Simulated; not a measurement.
# PrKTe2, a composed functional: a self-consistent calculation at fixed positions

Program: an electronic-structure code (development build), plane waves with its own PAW datasets. The cell is strained, with displaced atoms. It was generated, and needn't be a real material.

## Input

Lengths are in Å, energies in eV and positions fractional. Keys for the starting density, mixing and convergence are left out.

```yaml
crystal:
  lattice:
    - [4.507276, 0.131138, 0.038967]
    - [-2.140069, 3.907742, -0.012964]
    - [-0.006779, -2.635554, 8.267633]
  atoms:
    - { symbol: Pr, position: [0.998599, 0.989157, 0.990759] }
    - { symbol: K, position: [0.512835, 0.004005, 0.496621] }
    - { symbol: Te, position: [0.267274, 0.536788, 0.779771] }
    - { symbol: Te, position: [0.751792, 0.481914, 0.224013] }
kpoints:
  mp_grid: { grid: [5, 5, 2], shift: [0.5, 0.5, 0.5] }
magnetization:
  spin_polarized: false
scf:
  occupations: { method: fermi_dirac }
  lower_state_search: "off"
hamiltonian:
  pseudopotentials: { kind: paw }
  xc:
    exchange: { pbe: { weight: 1.0, kappa: 1.105, mu: 0.1831 } }
    correlation: pbesol
basis:
  ecutwfc: 420
```

## Result

- Free energy: -22370.6662 eV per cell, -5592.6665 eV per atom (its zero depends on the PAW datasets)
- Energy extrapolated to zero smearing: -22370.3983 eV per cell
- Valence electrons: 54
- k-points at the start of the run: 25
- Spin: not polarised

Electrons near each atom are the smooth valence density's integral over a sphere (radii in Å: Pr 1.40, K 1.40, Te 1.40). The spheres may overlap, only waves up to 11 Å⁻¹ are summed, and the values aren't ionic charges.

| Atom | Electrons |
|---|---|
| Pr 1 | 10.36 |
| K 2 | 7.85 |
| Te 3 | 14.24 |
| Te 4 | 14.20 |

Long-wave Fourier components of the smooth valence density, as its integral over the cell times exp(-iG·r), in electrons:

| h k l | d, Å | Re | Im |
|---|---|---|---|
| 0 0 1 | 8.271 | 8.39 | 0.40 |
| 0 0 2 | 4.136 | -8.17 | 1.73 |
| 1 0 0 | 3.974 | 0.35 | 0.64 |
| 0 1 -1 | 3.917 | 1.35 | 0.37 |
| 1 0 -1 | 3.803 | -9.07 | 0.10 |
| 0 1 0 | 3.782 | -8.86 | 1.66 |
| 1 -1 0 | 3.770 | -1.53 | -0.10 |
| 1 -1 1 | 3.666 | -9.04 | 0.07 |
| 1 0 1 | 3.397 | 32.5 | -1.36 |
| 0 1 -2 | 3.339 | 32.2 | -1.39 |
| 1 -1 -1 | 3.235 | 30.6 | -0.92 |
| 0 1 1 | 3.103 | -6.00 | 1.24 |
| 1 0 -2 | 3.097 | -5.12 | 0.23 |
| 1 -1 2 | 3.047 | -3.69 | 0.50 |

This state isn't known to be the ground state.
